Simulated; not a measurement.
# Al2TaO3, PBE0: a self-consistent calculation at fixed positions

Program: an electronic-structure code (development build), plane waves with its own PAW datasets. The cell is a known structure type with other elements put in, then strained and with its atoms displaced. It was generated, and needn't be a real material.

## Input

Lengths are in Å, energies in eV and positions fractional. Keys for the starting density, mixing and convergence are left out.

```yaml
crystal:
  lattice:
    - [2.71736, 4.710276, -0.002862]
    - [-2.718854, 4.711138, -0.000403]
    - [-0.001654, -0.001267, 3.656118]
  atoms:
    - { symbol: Al, position: [0.323529, 0.320112, 0.509858] }
    - { symbol: Al, position: [0.648716, 0.681146, 0.529132] }
    - { symbol: Ta, position: [0.003912, 0.994116, 0.997376] }
    - { symbol: O, position: [0.486653, 0.486411, 0.005177] }
    - { symbol: O, position: [0.498699, 0.982452, 0.017969] }
    - { symbol: O, position: [0.000804, 0.484574, 0.013703] }
kpoints:
  mp_grid: { grid: [2, 2, 3], shift: [0, 0, 0] }
magnetization:
  spin_polarized: false
scf:
  occupations: { method: fermi_dirac, width: 0.0846 }
hamiltonian:
  pseudopotentials: { kind: paw }
  xc: pbe0
basis:
  ecutwfc: 420
```

## Result

The hybrid ran on the mesh above. Its free energy and density were then corrected to a 4×4×5 mesh, by adding the change that a PBE run showed between the two meshes.

- Free energy: -12701.5162 eV per cell, -2116.9194 eV per atom (its zero depends on the PAW datasets)
- Valence electrons: 37
- k-points at the start of the run: 8
- Spin: not polarised

Electrons near each atom are the smooth valence density's integral over a sphere (radii in Å: Al 1.40, Ta 1.40, O 0.95). The spheres may overlap, only waves up to 11 Å⁻¹ are summed, and the values aren't ionic charges.

| Atom | Electrons |
|---|---|
| Al 1 | 1.51 |
| Al 2 | 1.51 |
| Ta 3 | 10.35 |
| O 4 | 5.51 |
| O 5 | 5.54 |
| O 6 | 5.52 |

Long-wave Fourier components of the smooth valence density, as its integral over the cell times exp(-iG·r), in electrons:

| h k l | d, Å | Re | Im |
|---|---|---|---|
| 1 1 0 | 4.711 | 2.47 | -0.24 |
| 0 1 0 | 4.709 | 2.93 | -0.03 |
| 1 0 0 | 4.708 | 2.62 | -0.90 |
| 0 0 1 | 3.656 | 20.8 | -0.82 |
| 1 1 -1 | 2.889 | 1.80 | -0.91 |
| 1 0 -1 | 2.889 | 1.78 | -0.86 |
| 0 1 1 | 2.889 | 1.54 | -0.01 |
| 0 1 -1 | 2.887 | 1.61 | -0.23 |
| 1 1 1 | 2.887 | 1.72 | 0.68 |
| 1 0 1 | 2.886 | 1.70 | -0.22 |
| 1 2 0 | 2.720 | 2.09 | -0.93 |
| 2 1 0 | 2.719 | 2.04 | -0.91 |
| 1 -1 0 | 2.718 | 2.01 | 0.53 |
| 2 2 0 | 2.355 | 15.3 | 2.85 |

This state isn't known to be the ground state.
